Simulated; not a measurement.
# Mn2V2O7, revPBE: a self-consistent calculation at fixed positions

Program: an electronic-structure code (development build), plane waves with its own PAW datasets. The cell matches entry 9009314 of the Crystallography Open Database, at 0.990 times its volume per atom.

## Input

Lengths are in Å, energies in eV and positions fractional. Keys for the starting density, mixing and convergence are left out.

```yaml
crystal:
  lattice:
    - [3.34780592, 4.34432503, 0.0]
    - [3.34780592, -4.34432503, 0.0]
    - [1.16365529, 0.0, -4.80995854]
  atoms:
    - { symbol: Mn, position: [0.311, 0.689, 0.5], spin: 4.5 }
    - { symbol: Mn, position: [0.689, 0.311, 0.5], spin: -4.5 }
    - { symbol: V, position: [0.239, 0.239, 0.097], spin: 2.0 }
    - { symbol: V, position: [0.761, 0.761, 0.903], spin: -2.0 }
    - { symbol: O, position: [0.0, 0.0, 0.0] }
    - { symbol: O, position: [0.41, 0.41, 0.781] }
    - { symbol: O, position: [0.59, 0.59, 0.219] }
    - { symbol: O, position: [0.392, 0.07, 0.286] }
    - { symbol: O, position: [0.93, 0.608, 0.714] }
    - { symbol: O, position: [0.608, 0.93, 0.714] }
    - { symbol: O, position: [0.07, 0.392, 0.286] }
kpoints:
  mp_grid: { grid: [4, 4, 4], shift: [0.5, 0.5, 0.0] }
magnetization:
  spin_polarized: true
scf:
  occupations: { method: methfessel_paxton, width: 0.0745 }
hamiltonian:
  pseudopotentials: { kind: paw }
  xc: revpbe
basis:
  ecutwfc: 420
```

## Result

- Free energy: -17622.1582 eV per cell, -1602.0144 eV per atom (its zero depends on the PAW datasets)
- Energy extrapolated to zero smearing: -17622.1582 eV per cell
- Valence electrons: 98
- k-points at the start of the run: 32
- Spin: collinear
- Total spin moment of the cell: about 0.0 μB

Electrons near each atom are the smooth valence density's integral over a sphere (radii in Å: Mn 1.40, V 1.40, O 0.95). The spheres may overlap, only waves up to 11 Å⁻¹ are summed, and the values aren't ionic charges. The spin moments are the program's own, from other spheres that don't overlap.

| Atom | Electrons | Spin moment, μB |
|---|---|---|
| Mn 1 | 14.09 | 3.99 |
| Mn 2 | 14.09 | -3.99 |
| V 3 | 14.86 | 0.00 |
| V 4 | 14.86 | 0.00 |
| O 5 | 5.77 | 0.00 |
| O 6 | 5.78 | 0.00 |
| O 7 | 5.78 | 0.00 |
| O 8 | 5.76 | -0.01 |
| O 9 | 5.76 | -0.01 |
| O 10 | 5.76 | 0.01 |
| O 11 | 5.76 | 0.01 |

Long-wave Fourier components of the smooth valence density, as its integral over the cell times exp(-iG·r), in electrons:

| h k l | d, Å | Re | Im |
|---|---|---|---|
| 0 1 0 | 5.209 | -10.5 | 0.00 |
| 1 0 0 | 5.209 | -10.5 | 0.00 |
| 0 0 1 | 4.810 | -5.32 | 0.00 |
| 1 -1 0 | 4.344 | 9.16 | 0.00 |
| 0 1 1 | 3.921 | -3.05 | 0.00 |
| 1 0 1 | 3.921 | -3.05 | 0.00 |
| 1 1 0 | 3.254 | -5.27 | 0.00 |
| 0 1 -1 | 3.243 | 26.4 | 0.00 |
| 1 0 -1 | 3.243 | 26.4 | 0.00 |
| 1 -1 1 | 3.224 | 37.7 | 0.00 |
| 1 -1 -1 | 3.224 | 37.7 | 0.00 |
| 1 1 1 | 3.048 | -38.5 | 0.00 |
| 1 -2 0 | 2.646 | 13.7 | 0.00 |
| 2 -1 0 | 2.646 | 13.7 | 0.00 |

This state isn't known to be the ground state.
